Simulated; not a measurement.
# O5FLi2I2, r2SCAN: a self-consistent calculation at fixed positions

Program: an electronic-structure code (development build), plane waves with its own PAW datasets. The cell is a crystal's, with a point defect. It was generated, and needn't be a real material.

## Input

Lengths are in Å, energies in eV and positions fractional. Keys for the starting density, mixing and convergence are left out.

```yaml
crystal:
  lattice:
    - [5.607794, 0.077844, 0.051554]
    - [-2.736482, 4.796056, 0.005873]
    - [0.048655, 0.034491, 5.253075]
  atoms:
    - { symbol: O, position: [0.330731, 0.10099, 0.865849] }
    - { symbol: O, position: [0.270445, 0.340154, 0.397462] }
    - { symbol: O, position: [0.937806, 0.273558, 0.920434] }
    - { symbol: O, position: [0.666074, 0.895353, 0.428437] }
    - { symbol: F, position: [0.761562, 0.658506, 0.93378] }
    - { symbol: O, position: [0.110515, 0.772827, 0.442132] }
    - { symbol: Li, position: [0.011684, 0.043407, 0.654592] }
    - { symbol: Li, position: [0.966059, 0.961776, 0.173001] }
    - { symbol: I, position: [0.333548, 0.69376, 0.257212] }
    - { symbol: I, position: [0.677592, 0.304082, 0.759447] }
kpoints:
  mp_grid: { grid: [4, 4, 4], shift: [0.5, 0.5, 0.5] }
magnetization:
  spin_polarized: false
scf:
  occupations: { method: gaussian, width: 0.0148 }
  lower_state_search: "off"
hamiltonian:
  pseudopotentials: { kind: paw }
  xc: r2scan
total_charge: 1
basis:
  ecutwfc: 500
```

## Result

- Free energy: -19118.8997 eV per cell, -1911.8900 eV per atom (its zero depends on the PAW datasets)
- Energy extrapolated to zero smearing: -19118.8997 eV per cell
- Valence electrons: 76
- k-points at the start of the run: 32
- Spin: not polarised

Electrons near each atom are the smooth valence density's integral over a sphere (radii in Å: O 0.95, F 0.96, Li 1.40, I 1.40). The spheres may overlap, only waves up to 11 Å⁻¹ are summed, and the values aren't ionic charges.

| Atom | Electrons |
|---|---|
| O 1 | 5.71 |
| O 2 | 5.59 |
| O 3 | 5.73 |
| O 4 | 5.67 |
| F 5 | 6.72 |
| O 6 | 5.75 |
| Li 7 | 3.22 |
| Li 8 | 3.07 |
| I 9 | 15.60 |
| I 10 | 15.66 |

Long-wave Fourier components of the smooth valence density, as its integral over the cell times exp(-iG·r), in electrons:

| h k l | d, Å | Re | Im |
|---|---|---|---|
| 0 0 1 | 5.252 | -0.35 | 1.41 |
| 1 0 0 | 4.908 | -4.25 | 0.14 |
| 0 1 0 | 4.833 | -2.24 | 0.77 |
| 1 -1 0 | 4.792 | -7.09 | -0.31 |
| 1 0 1 | 3.627 | -19.7 | 9.71 |
| 0 1 1 | 3.579 | 21.6 | -5.18 |
| 1 -1 1 | 3.556 | 21.3 | -7.72 |
| 1 0 -1 | 3.547 | 22.9 | 7.07 |
| 0 1 -1 | 3.534 | -27.7 | -6.99 |
| 1 -1 -1 | 3.524 | -20.4 | -4.17 |
| 1 1 0 | 2.828 | 10.2 | -1.62 |
| 2 -1 0 | 2.803 | 10.8 | 0.20 |
| 1 -2 0 | 2.761 | 10.5 | -0.98 |
| 0 0 2 | 2.626 | -7.34 | 19.5 |

This state isn't known to be the ground state.
